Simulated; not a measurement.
# Ni2SrSb2, PBE: a self-consistent calculation at fixed positions

Program: an electronic-structure code (development build), plane waves with its own PAW datasets. The cell is strained, with displaced atoms. It was generated, and needn't be a real material.

## Input

Lengths are in Å, energies in eV and positions fractional. Keys for the starting density, mixing and convergence are left out.

```yaml
crystal:
  lattice:
    - [-0.025414, 4.388804, 0.018022]
    - [4.444557, -0.025414, -0.022472]
    - [2.236719, 2.159923, -5.36204]
  atoms:
    - { symbol: Ni, position: [0.736067, 0.361018, 0.480106] }
    - { symbol: Ni, position: [0.246847, 0.715885, 0.520713] }
    - { symbol: Sr, position: [0.030876, 0.004629, 0.006638] }
    - { symbol: Sb, position: [0.34598, 0.357132, 0.249598] }
    - { symbol: Sb, position: [0.598905, 0.642123, 0.761664] }
kpoints:
  mp_grid: { grid: [5, 5, 4], shift: [0.0, 0.5, 0.5] }
magnetization:
  spin_polarized: false
scf:
  occupations: { method: fermi_dirac, width: 0.0151 }
  lower_state_search: "off"
hamiltonian:
  pseudopotentials: { kind: paw }
  xc: pbe
basis:
  ecutwfc: 420
```

## Result

- Free energy: -28194.3124 eV per cell, -5638.8625 eV per atom (its zero depends on the PAW datasets)
- Energy extrapolated to zero smearing: -28194.3118 eV per cell
- Valence electrons: 76
- k-points at the start of the run: 50
- Spin: not polarised

Electrons near each atom are the smooth valence density's integral over a sphere (radii in Å: Ni 1.38, Sr 1.40, Sb 1.40). The spheres may overlap, only waves up to 11 Å⁻¹ are summed, and the values aren't ionic charges.

| Atom | Electrons |
|---|---|
| Ni 1 | 17.66 |
| Ni 2 | 17.63 |
| Sr 3 | 8.11 |
| Sb 4 | 13.37 |
| Sb 5 | 13.40 |

Long-wave Fourier components of the smooth valence density, as the integral over the cell of the density times exp(-iG·r), in electrons:

| h k l | d, Å | Re | Im |
|---|---|---|---|
| 0 0 1 | 5.359 | -24.1 | -0.26 |
| 0 1 1 | 4.120 | -1.77 | -2.26 |
| 0 1 0 | 4.091 | -20.6 | 3.04 |
| 1 0 0 | 4.073 | -10.0 | -3.92 |
| 1 0 1 | 4.050 | -5.02 | -3.44 |
| 1 -1 0 | 3.141 | -0.67 | -4.86 |
| 1 1 1 | 3.105 | -3.62 | 6.33 |
| 0 1 2 | 2.798 | 8.46 | 0.18 |
| 1 0 -1 | 2.782 | 12.8 | 1.58 |
| 0 1 -1 | 2.771 | 30.7 | -2.90 |
| 1 0 2 | 2.760 | 7.06 | -0.41 |
| 1 -1 -1 | 2.725 | 29.5 | 7.10 |
| 1 -1 1 | 2.695 | 23.0 | 5.10 |
| 1 1 2 | 2.688 | 31.8 | -5.77 |

This state isn't known to be the ground state. Spin polarisation was switched off, and a magnetic state may lie much lower.
